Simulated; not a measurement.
# In10Ti4Al, r2SCAN: a self-consistent calculation at fixed positions

Program: an electronic-structure code (development build), plane waves with its own PAW datasets. The cell is a crystal's, with a point defect. It was generated, and needn't be a real material.

## Input

Lengths are in Å, energies in eV and positions fractional. Keys for the starting density, mixing and convergence are left out.

```yaml
crystal:
  lattice:
    - [10.081692, 0.001373, 0.001032]
    - [0.001373, 10.076074, 0.004025]
    - [0.000309, 0.001206, 3.02052]
  atoms:
    - { symbol: In, position: [0.998893, 0.499439, 0.997976] }
    - { symbol: In, position: [0.499714, 0.998899, 0.99944] }
    - { symbol: Ti, position: [0.178334, 0.681012, 0.493654] }
    - { symbol: Ti, position: [0.325146, 0.182852, 0.498006] }
    - { symbol: Ti, position: [0.817388, 0.321257, 0.507279] }
    - { symbol: Ti, position: [0.67896, 0.824233, 0.507252] }
    - { symbol: In, position: [0.063763, 0.213554, 0.009789] }
    - { symbol: In, position: [0.793395, 0.063816, 0.005653] }
    - { symbol: In, position: [0.937567, 0.793953, 0.999737] }
    - { symbol: In, position: [0.207488, 0.939826, 0.99777] }
    - { symbol: In, position: [0.566795, 0.294337, 0.006233] }
    - { symbol: In, position: [0.292553, 0.435139, 0.003028] }
    - { symbol: In, position: [0.436467, 0.703478, 0.009776] }
    - { symbol: In, position: [0.703042, 0.56074, 0.015528] }
    - { symbol: Al, position: [0.023383, 0.946394, 0.382857] }
kpoints:
  mp_grid: { grid: [2, 2, 6], shift: [0.0, 0.5, 0.0] }
magnetization:
  spin_polarized: false
scf:
  occupations: { method: gaussian, width: 0.1429 }
  lower_state_search: "off"
hamiltonian:
  pseudopotentials: { kind: paw }
  xc: r2scan
basis:
  ecutwfc: 500
```

## Result

- Free energy: -66674.7636 eV per cell, -4444.9842 eV per atom (its zero depends on the PAW datasets)
- Energy extrapolated to zero smearing: -66674.7266 eV per cell
- Valence electrons: 181
- k-points at the start of the run: 12
- Spin: not polarised

Electrons near each atom are the smooth valence density's integral over a sphere (radii in Å: In 1.40, Ti 1.40, Al 1.40). The spheres may overlap, only waves up to 11 Å⁻¹ are summed, and the values aren't ionic charges.

| Atom | Electrons |
|---|---|
| In 1 | 11.61 |
| In 2 | 11.62 |
| Ti 3 | 10.73 |
| Ti 4 | 10.72 |
| Ti 5 | 10.74 |
| Ti 6 | 10.71 |
| In 7 | 11.57 |
| In 8 | 11.60 |
| In 9 | 11.95 |
| In 10 | 11.88 |
| In 11 | 11.55 |
| In 12 | 11.54 |
| In 13 | 11.53 |
| In 14 | 11.53 |
| Al 15 | 3.00 |

Long-wave Fourier components of the smooth valence density, as its integral over the cell times exp(-iG·r), in electrons:

| h k l | d, Å | Re | Im |
|---|---|---|---|
| 1 0 0 | 10.082 | 1.93 | -0.03 |
| 0 1 0 | 10.076 | 1.76 | -0.01 |
| 1 1 0 | 7.128 | -5.70 | 0.82 |
| 1 -1 0 | 7.126 | -6.60 | -1.03 |
| 2 0 0 | 5.041 | -8.68 | -1.16 |
| 0 2 0 | 5.038 | -8.93 | 2.68 |
| 2 1 0 | 4.509 | 7.96 | 1.50 |
| 2 -1 0 | 4.508 | -5.88 | -1.20 |
| 1 2 0 | 4.507 | -6.41 | 2.21 |
| 1 -2 0 | 4.506 | 7.53 | -1.11 |
| 2 2 0 | 3.564 | -9.24 | -0.34 |
| 2 -2 0 | 3.563 | -11.6 | -0.12 |
| 3 0 0 | 3.361 | 1.99 | -0.78 |
| 0 3 0 | 3.359 | 1.83 | 2.13 |

This state isn't known to be the ground state.
